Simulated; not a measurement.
# Rh8Sn4V4, PBE: a self-consistent calculation at fixed positions

Program: an electronic-structure code (development build), plane waves with its own PAW datasets. The cell is strained, with displaced atoms. It was generated, and needn't be a real material.

## Input

Lengths are in Å, energies in eV and positions fractional. Keys for the starting density, mixing and convergence are left out.

```yaml
crystal:
  lattice:
    - [5.986514, -0.014701, 0.085453]
    - [-0.014701, 5.483102, 0.061198]
    - [0.108449, 0.077666, 6.96666]
  atoms:
    - { symbol: Rh, position: [0.024866, 0.519836, 0.995044] }
    - { symbol: Rh, position: [0.009359, 0.506081, 0.533371] }
    - { symbol: Rh, position: [0.497543, 0.970113, 0.018298] }
    - { symbol: Rh, position: [0.520203, 0.97294, 0.517985] }
    - { symbol: Sn, position: [0.221926, 0.224921, 0.253916] }
    - { symbol: Sn, position: [0.224391, 0.735605, 0.773237] }
    - { symbol: Sn, position: [0.744891, 0.739638, 0.231742] }
    - { symbol: Sn, position: [0.705641, 0.226292, 0.79116] }
    - { symbol: V, position: [0.237418, 0.235667, 0.773415] }
    - { symbol: V, position: [0.217394, 0.755099, 0.257861] }
    - { symbol: V, position: [0.754175, 0.752144, 0.749296] }
    - { symbol: V, position: [0.741777, 0.312122, 0.274619] }
    - { symbol: Rh, position: [0.005201, 0.98326, 0.969191] }
    - { symbol: Rh, position: [0.497353, 0.501573, 0.521106] }
    - { symbol: Rh, position: [0.497463, 0.481959, 0.016227] }
    - { symbol: Rh, position: [0.009489, 0.007597, 0.496337] }
kpoints:
  mp_grid: { grid: [3, 4, 3], shift: [0.5, 0.0, 0.5] }
magnetization:
  spin_polarized: false
scf:
  occupations: { method: fermi_dirac }
  lower_state_search: "off"
hamiltonian:
  pseudopotentials: { kind: paw }
  xc: pbe
basis:
  ecutwfc: 420
```

## Result

- Free energy: -86969.5169 eV per cell, -5435.5948 eV per atom (its zero depends on the PAW datasets)
- Energy extrapolated to zero smearing: -86969.2499 eV per cell
- Valence electrons: 244
- k-points at the start of the run: 19
- Spin: not polarised

Electrons near each atom are the smooth valence density's integral over a sphere (radii in Å: Rh 1.40, Sn 1.40, V 1.40). The spheres may overlap, only waves up to 11 Å⁻¹ are summed, and the values aren't ionic charges.

| Atom | Electrons |
|---|---|
| Rh 1 | 16.90 |
| Rh 2 | 16.57 |
| Rh 3 | 16.75 |
| Rh 4 | 16.49 |
| Sn 5 | 12.75 |
| Sn 6 | 13.17 |
| Sn 7 | 12.86 |
| Sn 8 | 12.85 |
| V 9 | 12.55 |
| V 10 | 12.46 |
| V 11 | 12.56 |
| V 12 | 12.44 |
| Rh 13 | 16.90 |
| Rh 14 | 16.50 |
| Rh 15 | 16.71 |
| Rh 16 | 16.60 |

Long-wave Fourier components of the smooth valence density, as its integral over the cell times exp(-iG·r), in electrons:

| h k l | d, Å | Re | Im |
|---|---|---|---|
| 0 0 1 | 6.963 | 5.46 | 6.33 |
| 1 0 0 | 5.984 | 3.13 | -3.29 |
| 0 1 0 | 5.482 | -1.35 | 8.04 |
| 1 0 1 | 4.607 | -0.12 | -0.97 |
| 1 0 -1 | 4.473 | -1.38 | -5.04 |
| 0 1 1 | 4.355 | 0.23 | 4.36 |
| 0 1 -1 | 4.261 | 0.45 | -1.28 |
| 1 -1 0 | 4.054 | 1.93 | -5.19 |
| 1 1 0 | 4.031 | -0.59 | 2.54 |
| 1 1 1 | 3.545 | -11.3 | 3.82 |
| 1 -1 1 | 3.509 | -5.10 | -5.18 |
| 1 -1 -1 | 3.498 | 3.54 | -2.90 |
| 0 0 2 | 3.482 | 21.8 | 1.86 |
| 1 1 -1 | 3.434 | 10.3 | 7.05 |

This state isn't known to be the ground state.
